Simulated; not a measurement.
# Yb4Rh4Hg4, a composed functional: a self-consistent calculation at fixed positions

Program: an electronic-structure code (development build), plane waves with its own PAW datasets. The cell is a known structure type with other elements put in, then strained and with its atoms displaced. It was generated, and needn't be a real material.

## Input

Lengths are in Å, energies in eV and positions fractional. Keys for the starting density, mixing and convergence are left out.

```yaml
crystal:
  lattice:
    - [6.862525, 0.021865, 0.021943]
    - [0.013067, 4.295373, -0.09129]
    - [0.026886, -0.187166, 8.727745]
  atoms:
    - { symbol: Yb, position: [0.042136, 0.262176, 0.827205] }
    - { symbol: Yb, position: [0.474575, 0.742261, 0.323179] }
    - { symbol: Yb, position: [0.538149, 0.237312, 0.67799] }
    - { symbol: Yb, position: [0.967341, 0.75992, 0.173335] }
    - { symbol: Rh, position: [0.747662, 0.234736, 0.371482] }
    - { symbol: Rh, position: [0.749237, 0.773251, 0.86746] }
    - { symbol: Rh, position: [0.246364, 0.239778, 0.140904] }
    - { symbol: Rh, position: [0.24493, 0.739624, 0.631532] }
    - { symbol: Hg, position: [0.141328, 0.246076, 0.428091] }
    - { symbol: Hg, position: [0.360335, 0.747815, 0.941533] }
    - { symbol: Hg, position: [0.633911, 0.253028, 0.05727] }
    - { symbol: Hg, position: [0.857827, 0.763713, 0.56227] }
kpoints:
  mp_grid: { grid: [3, 4, 2], shift: [0.5, 0.0, 0.0] }
magnetization:
  spin_polarized: false
scf:
  occupations: { method: fermi_dirac }
  lower_state_search: "off"
hamiltonian:
  pseudopotentials: { kind: paw }
  xc: { exchange: { pbe: 0.9, slater: 0.1 }, correlation: lyp }
basis:
  ecutwfc: 420
```

## Result

- Free energy: -135587.4869 eV per cell, -11298.9572 eV per atom (its zero depends on the PAW datasets)
- Energy extrapolated to zero smearing: -135587.1728 eV per cell
- Valence electrons: 244
- k-points at the start of the run: 14
- Spin: not polarised

Electrons near each atom are the smooth valence density's integral over a sphere (radii in Å: Yb 1.40, Rh 1.40, Hg 1.40). The spheres may overlap, only waves up to 11 Å⁻¹ are summed, and the values aren't ionic charges.

| Atom | Electrons |
|---|---|
| Yb 1 | 22.04 |
| Yb 2 | 22.06 |
| Yb 3 | 22.05 |
| Yb 4 | 22.06 |
| Rh 5 | 16.27 |
| Rh 6 | 16.28 |
| Rh 7 | 16.32 |
| Rh 8 | 16.23 |
| Hg 9 | 18.75 |
| Hg 10 | 18.72 |
| Hg 11 | 18.72 |
| Hg 12 | 18.73 |

Long-wave Fourier components of the smooth valence density, as its integral over the cell times exp(-iG·r), in electrons:

| h k l | d, Å | Re | Im |
|---|---|---|---|
| 0 0 1 | 8.722 | 0.94 | -1.21 |
| 1 0 0 | 6.862 | -0.64 | 0.09 |
| 1 0 1 | 5.410 | -4.84 | -2.01 |
| 1 0 -1 | 5.376 | -2.21 | -1.21 |
| 0 0 2 | 4.361 | -7.34 | 1.94 |
| 0 1 0 | 4.292 | 4.82 | -0.08 |
| 0 1 -1 | 3.918 | -6.42 | 0.61 |
| 0 1 1 | 3.788 | 4.88 | -0.50 |
| 1 0 2 | 3.691 | -5.92 | 1.82 |
| 1 0 -2 | 3.670 | 5.13 | 2.86 |
| 1 1 0 | 3.650 | -1.17 | 5.24 |
| 1 -1 0 | 3.629 | 2.23 | 4.25 |
| 2 0 0 | 3.431 | 6.23 | -6.45 |
| 1 1 -1 | 3.407 | 4.28 | 0.89 |

This state isn't known to be the ground state.
